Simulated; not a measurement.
# Sn2S2Ni3, a composed functional: a self-consistent calculation at fixed positions

Program: an electronic-structure code (development build), plane waves with its own PAW datasets. The cell is strained, with displaced atoms. It was generated, and needn't be a real material.

## Input

Lengths are in Å, energies in eV and positions fractional. Keys for the starting density, mixing and convergence are left out.

```yaml
crystal:
  lattice:
    - [2.512584, 1.445737, 4.2407]
    - [-2.802315, 1.536775, 4.388005]
    - [-0.066024, -3.059815, 4.342073]
  atoms:
    - { symbol: Sn, position: [0.526102, 0.446295, 0.462039] }
    - { symbol: S, position: [0.230302, 0.192857, 0.213318] }
    - { symbol: S, position: [0.749837, 0.830541, 0.819551] }
    - { symbol: Ni, position: [0.572932, 0.453059, 0.98578] }
    - { symbol: Ni, position: [0.994907, 0.464095, 0.524836] }
    - { symbol: Ni, position: [0.451254, 0.027369, 0.545803] }
    - { symbol: Sn, position: [0.991249, 0.952663, 0.078355] }
kpoints:
  mp_grid: { grid: [3, 2, 3], shift: [0, 0, 0] }
magnetization:
  spin_polarized: false
scf:
  occupations: { method: gaussian, width: 0.0238 }
hamiltonian:
  pseudopotentials: { kind: paw }
  xc:
    exchange: hjs_pbesol
    correlation: pbesol
    exx: { coeff: 0.172, omega: 0.212 }
basis:
  ecutwfc: 420
```

## Result

The hybrid ran on the mesh above. Its free energy and density were then corrected to a 4×4×4 mesh, by adding the change that a PBEsol run showed between the two meshes.

- Free energy: -31142.9882 eV per cell, -4448.9983 eV per atom (its zero depends on the PAW datasets)
- Valence electrons: 94
- k-points at the start of the run: 10
- Spin: not polarised

Electrons near each atom are the smooth valence density's integral over a sphere (radii in Å: Sn 1.40, S 1.32, Ni 1.38). The spheres may overlap, only waves up to 11 Å⁻¹ are summed, and the values aren't ionic charges.

| Atom | Electrons |
|---|---|
| Sn 1 | 12.46 |
| S 2 | 5.55 |
| S 3 | 5.49 |
| Ni 4 | 18.18 |
| Ni 5 | 18.05 |
| Ni 6 | 18.40 |
| Sn 7 | 12.40 |

Long-wave Fourier components of the smooth valence density, as its integral over the cell times exp(-iG·r), in electrons:

| h k l | d, Å | Re | Im |
|---|---|---|---|
| 0 1 0 | 4.440 | -11.3 | -11.5 |
| 1 1 1 | 4.318 | 41.4 | -6.91 |
| 0 0 1 | 4.310 | -13.2 | 0.62 |
| 1 0 0 | 4.194 | -12.5 | 4.93 |
| 0 1 1 | 3.802 | 0.16 | 6.37 |
| 1 0 1 | 3.708 | -2.00 | 4.48 |
| 1 1 0 | 3.699 | -2.26 | -3.20 |
| 1 2 1 | 2.712 | 1.30 | -5.30 |
| 0 1 -1 | 2.674 | 2.95 | 6.63 |
| 1 1 2 | 2.655 | 1.59 | 6.05 |
| 1 -1 0 | 2.653 | 2.53 | -17.0 |
| 1 0 -1 | 2.594 | 3.40 | 12.8 |
| 2 1 1 | 2.567 | 5.29 | 7.23 |
| 0 2 1 | 2.319 | -11.8 | 7.24 |

This state isn't known to be the ground state.
